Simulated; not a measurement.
# In8P6Ca3, PBE: a self-consistent calculation at fixed positions

Program: an electronic-structure code (development build), plane waves with its own PAW datasets. The system is an isolated atom, molecule or cluster in a periodic box.

## Input

Lengths are in Å, energies in eV and positions fractional. Keys for the starting density, mixing and convergence are left out.

```yaml
crystal:
  lattice:
    - [19.686353, 0.0, 0.0]
    - [0.0, 19.686353, 0.0]
    - [0.0, 0.0, 19.686353]
  atoms:
    - { symbol: In, position: [0.398259922, 0.323781228, 0.5] }
    - { symbol: In, position: [0.296519845, 0.5, 0.5] }
    - { symbol: In, position: [0.601740078, 0.323781228, 0.5] }
    - { symbol: In, position: [0.5, 0.5, 0.5] }
    - { symbol: In, position: [0.5, 0.5, 0.360250242] }
    - { symbol: P, position: [0.499979652, 0.382532566, 0.559403335] }
    - { symbol: P, position: [0.499979652, 0.382532566, 0.300846908] }
    - { symbol: Ca, position: [0.398249748, 0.441266283, 0.650300565] }
    - { symbol: In, position: [0.398259922, 0.676218772, 0.5] }
    - { symbol: P, position: [0.398239574, 0.558751339, 0.559403335] }
    - { symbol: P, position: [0.398239574, 0.558751339, 0.300846908] }
    - { symbol: In, position: [0.703480155, 0.5, 0.5] }
    - { symbol: Ca, position: [0.601729904, 0.441266283, 0.650300565] }
    - { symbol: In, position: [0.601740078, 0.676218772, 0.5] }
    - { symbol: P, position: [0.601719729, 0.558751339, 0.559403335] }
    - { symbol: P, position: [0.601719729, 0.558751339, 0.300846908] }
    - { symbol: Ca, position: [0.499989826, 0.617485055, 0.650300565] }
kpoints:
  mp_grid: { grid: [1, 1, 1], shift: [0.0, 0.0, 0.0] }
magnetization:
  spin_polarized: false
scf:
  occupations: { method: cold, width: 0.1781 }
  lower_state_search: "off"
hamiltonian:
  pseudopotentials: { kind: paw }
  xc: pbe
basis:
  ecutwfc: 420
```

## Result

- Free energy: -54754.5084 eV per cell, -3220.8534 eV per atom (its zero depends on the PAW datasets)
- Energy extrapolated to zero smearing: -54754.4982 eV per cell
- Valence electrons: 164
- k-points at the start of the run: 1
- Spin: not polarised

Electrons near each atom are the smooth valence density's integral over a sphere (radii in Å: In 1.40, P 1.39, Ca 1.40). The spheres may overlap, only waves up to 11 Å⁻¹ are summed, and the values aren't ionic charges.

| Atom | Electrons |
|---|---|
| In 1 | 11.32 |
| In 2 | 11.32 |
| In 3 | 11.32 |
| In 4 | 11.55 |
| In 5 | 11.54 |
| P 6 | 4.53 |
| P 7 | 3.91 |
| Ca 8 | 8.35 |
| In 9 | 11.32 |
| P 10 | 4.53 |
| P 11 | 3.91 |
| In 12 | 11.32 |
| Ca 13 | 8.35 |
| In 14 | 11.32 |
| P 15 | 4.53 |
| P 16 | 3.91 |
| Ca 17 | 8.35 |

Long-wave Fourier components of the smooth valence density, as its integral over the cell times exp(-iG·r), in electrons:

| h k l | d, Å | Re | Im |
|---|---|---|---|
| 0 0 1 | 19.686 | -133 | 4.33 |
| 0 1 0 | 19.686 | -125 | 0.03 |
| 1 0 0 | 19.686 | -125 | -0.01 |
| 0 1 1 | 13.920 | 98.9 | -2.67 |
| 0 1 -1 | 13.920 | 98.0 | 2.64 |
| 1 0 1 | 13.920 | 98.4 | -2.65 |
| 1 0 -1 | 13.920 | 98.4 | 2.65 |
| 1 1 0 | 13.920 | 93.5 | 0.06 |
| 1 -1 0 | 13.920 | 93.6 | -0.06 |
| 1 1 1 | 11.366 | -69.7 | 1.06 |
| 1 1 -1 | 11.366 | -71.5 | -1.12 |
| 1 -1 1 | 11.366 | -71.5 | 1.12 |
| 1 -1 -1 | 11.366 | -69.7 | -1.07 |
| 0 0 2 | 9.843 | 73.8 | -15.2 |

This state isn't known to be the ground state.
